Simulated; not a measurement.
# Mn3Co, a composed functional: a self-consistent calculation at fixed positions

Program: an electronic-structure code (development build), plane waves with its own PAW datasets. The cell is a known structure type with other elements put in, then strained and with its atoms displaced. It was generated, and needn't be a real material.

## Input

Lengths are in Å, energies in eV and positions fractional. Keys for the starting density, mixing and convergence are left out.

```yaml
crystal:
  lattice:
    - [-0.153194, 2.852989, 2.769991]
    - [2.787513, -0.023632, 2.640429]
    - [2.887432, 2.823346, -0.123551]
  atoms:
    - { symbol: Mn, position: [0.359273, 0.174909, 0.250447] }
    - { symbol: Mn, position: [0.736141, 0.721494, 0.765479] }
    - { symbol: Mn, position: [0.50322, 0.480849, 0.561122] }
    - { symbol: Co, position: [0.01607, 0.973272, 0.031686] }
kpoints:
  mp_grid: { grid: [5, 6, 5], shift: [0.0, 0.5, 0.0] }
magnetization:
  spin_polarized: false
scf:
  occupations: { method: fermi_dirac }
  lower_state_search: "off"
hamiltonian:
  pseudopotentials: { kind: paw }
  xc: { exchange: { pbe: 0.63, rpbe: 0.37 }, correlation: lyp }
basis:
  ecutwfc: 420
```

## Result

- Free energy: -16830.0445 eV per cell, -4207.5111 eV per atom (its zero depends on the PAW datasets)
- Energy extrapolated to zero smearing: -16829.8947 eV per cell
- Valence electrons: 62
- k-points at the start of the run: 75
- Spin: not polarised

Electrons near each atom are the smooth valence density's integral over a sphere (radii in Å: Mn 1.40, Co 1.39). The spheres may overlap, only waves up to 11 Å⁻¹ are summed, and the values aren't ionic charges.

| Atom | Electrons |
|---|---|
| Mn 1 | 15.13 |
| Mn 2 | 15.11 |
| Mn 3 | 15.18 |
| Co 4 | 17.07 |

Long-wave Fourier components of the smooth valence density, as its integral over the cell times exp(-iG·r), in electrons:

| h k l | d, Å | Re | Im |
|---|---|---|---|
| 1 0 0 | 3.399 | -6.01 | 1.38 |
| 0 0 1 | 3.354 | 3.80 | 1.50 |
| 0 1 0 | 3.198 | 5.10 | 1.90 |
| 1 1 1 | 3.164 | 6.69 | 1.21 |
| 0 1 1 | 2.905 | 2.97 | -8.59 |
| 1 0 1 | 2.850 | 3.15 | -1.09 |
| 1 1 0 | 2.759 | 2.70 | 1.30 |
| 1 0 -1 | 2.096 | 30.9 | 0.24 |
| 1 -1 0 | 2.053 | 27.7 | -11.4 |
| 1 1 2 | 2.016 | 29.8 | -8.86 |
| 2 1 1 | 1.983 | 27.9 | -8.33 |
| 0 1 -1 | 1.981 | 28.9 | 12.3 |
| 1 2 1 | 1.917 | 29.7 | 3.38 |
| 1 -1 -1 | 1.795 | 8.31 | -6.17 |

This state isn't known to be the ground state.
